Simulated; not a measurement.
# Lu2, PBE: a self-consistent calculation at fixed positions

Program: an electronic-structure code (development build), plane waves with its own PAW datasets. The cell is a known structure type with other elements put in, at an estimated volume. It was generated, and needn't be a real material.

## Input

Lengths are in Å, energies in eV and positions fractional. Keys for the starting density, mixing and convergence are left out.

```yaml
crystal:
  lattice:
    - [1.778001, 3.079585, 0.0]
    - [-1.778001, 3.079585, 0.0]
    - [0.0, 0.0, 5.582364]
  atoms:
    - { symbol: Lu, position: [0.33333, 0.33334, 0.25] }
    - { symbol: Lu, position: [0.66666, 0.66667, 0.75] }
kpoints:
  mp_grid: { grid: [6, 6, 3], shift: [0.0, 0.0, 0.5] }
magnetization:
  spin_polarized: false
scf:
  occupations: { method: fermi_dirac, width: 0.0332 }
  lower_state_search: "off"
hamiltonian:
  pseudopotentials: { kind: paw }
  xc: pbe
basis:
  ecutwfc: 420
```

## Result

- Free energy: -29464.8660 eV per cell, -14732.4330 eV per atom (its zero depends on the PAW datasets)
- Energy extrapolated to zero smearing: -29464.8579 eV per cell
- Valence electrons: 50
- k-points at the start of the run: 14
- Spin: not polarised

Electrons near each atom are the smooth valence density's integral over a sphere (radii in Å: Lu 1.40). The spheres may overlap, only waves up to 11 Å⁻¹ are summed, and the values aren't ionic charges.

| Atom | Electrons |
|---|---|
| Lu 1 | 22.82 |
| Lu 2 | 22.82 |

Long-wave Fourier components of the smooth valence density, as its integral over the cell times exp(-iG·r), in electrons:

| h k l | d, Å | Re | Im |
|---|---|---|---|
| 0 1 0 | 3.080 | -17.4 | 0.00 |
| 1 0 0 | 3.080 | -17.4 | 0.00 |
| 1 1 0 | 3.080 | -17.4 | 0.00 |
| 0 0 2 | 2.791 | -32.7 | 0.00 |
| 0 1 1 | 2.696 | -27.7 | 0.00 |
| 0 1 -1 | 2.696 | 27.7 | 0.00 |
| 1 0 1 | 2.696 | -27.7 | 0.00 |
| 1 0 -1 | 2.696 | 27.7 | 0.00 |
| 1 1 1 | 2.696 | 27.7 | 0.00 |
| 1 1 -1 | 2.696 | -27.7 | 0.00 |
| 0 1 2 | 2.068 | 13.1 | 0.00 |
| 0 1 -2 | 2.068 | 13.1 | 0.00 |
| 1 0 2 | 2.068 | 13.1 | 0.00 |
| 1 0 -2 | 2.068 | 13.1 | 0.00 |

This state isn't known to be the ground state.
